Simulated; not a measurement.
# C2Cl2O4Ni2, RPBE: a self-consistent calculation at fixed positions

Program: an electronic-structure code (development build), plane waves with its own PAW datasets. The cell is a known structure type with other elements put in, at an estimated volume. It was generated, and needn't be a real material.

## Input

Lengths are in Å, energies in eV and positions fractional. Keys for the starting density, mixing and convergence are left out.

```yaml
crystal:
  lattice:
    - [2.708808, 2.677029, 0.0]
    - [2.708808, -2.677029, 0.0]
    - [0.783412, 0.0, -8.555285]
  atoms:
    - { symbol: C, position: [0.633, 0.367, 0.5] }
    - { symbol: C, position: [0.367, 0.633, 0.5] }
    - { symbol: Cl, position: [0.273, 0.273, 0.8811] }
    - { symbol: Cl, position: [0.727, 0.727, 0.1189] }
    - { symbol: O, position: [0.788, 0.328, 0.6109] }
    - { symbol: O, position: [0.672, 0.212, 0.3891] }
    - { symbol: O, position: [0.212, 0.672, 0.3891] }
    - { symbol: O, position: [0.328, 0.788, 0.6109] }
    - { symbol: Ni, position: [0.7732, 0.7732, 0.777] }
    - { symbol: Ni, position: [0.2268, 0.2268, 0.223] }
kpoints:
  mp_grid: { grid: [5, 5, 2], shift: [0.0, 0.0, 0.5] }
magnetization:
  spin_polarized: false
scf:
  occupations: { method: cold, width: 0.0148 }
  lower_state_search: "off"
hamiltonian:
  pseudopotentials: { kind: paw }
  xc: rpbe
basis:
  ecutwfc: 420
```

## Result

- Free energy: -16628.0876 eV per cell, -1662.8088 eV per atom (its zero depends on the PAW datasets)
- Energy extrapolated to zero smearing: -16628.0874 eV per cell
- Valence electrons: 82
- k-points at the start of the run: 15
- Spin: not polarised

Electrons near each atom are the smooth valence density's integral over a sphere (radii in Å: C 1.06, Cl 1.28, O 0.95, Ni 1.38). The spheres may overlap, only waves up to 11 Å⁻¹ are summed, and the values aren't ionic charges.

| Atom | Electrons |
|---|---|
| C 1 | 6.82 |
| C 2 | 6.82 |
| Cl 3 | 6.12 |
| Cl 4 | 6.12 |
| O 5 | 6.14 |
| O 6 | 6.14 |
| O 7 | 6.14 |
| O 8 | 6.14 |
| Ni 9 | 16.80 |
| Ni 10 | 16.80 |

Long-wave Fourier components of the smooth valence density, as its integral over the cell times exp(-iG·r), in electrons:

| h k l | d, Å | Re | Im |
|---|---|---|---|
| 0 0 1 | 8.555 | -9.77 | 0.00 |
| 0 0 2 | 4.278 | -18.8 | 0.00 |
| 0 1 0 | 3.800 | -2.95 | 0.00 |
| 1 0 0 | 3.800 | -2.95 | 0.00 |
| 0 1 1 | 3.559 | -18.0 | 0.00 |
| 1 0 1 | 3.559 | -18.0 | 0.00 |
| 0 1 -1 | 3.393 | 27.5 | 0.00 |
| 1 0 -1 | 3.393 | 27.5 | 0.00 |
| 0 1 2 | 2.936 | -8.27 | 0.00 |
| 1 0 2 | 2.936 | -8.27 | 0.00 |
| 0 0 3 | 2.852 | -12.2 | 0.00 |
| 0 1 -2 | 2.755 | -4.85 | 0.00 |
| 1 0 -2 | 2.755 | -4.85 | 0.00 |
| 1 1 0 | 2.697 | -13.9 | 0.00 |

This state isn't known to be the ground state.
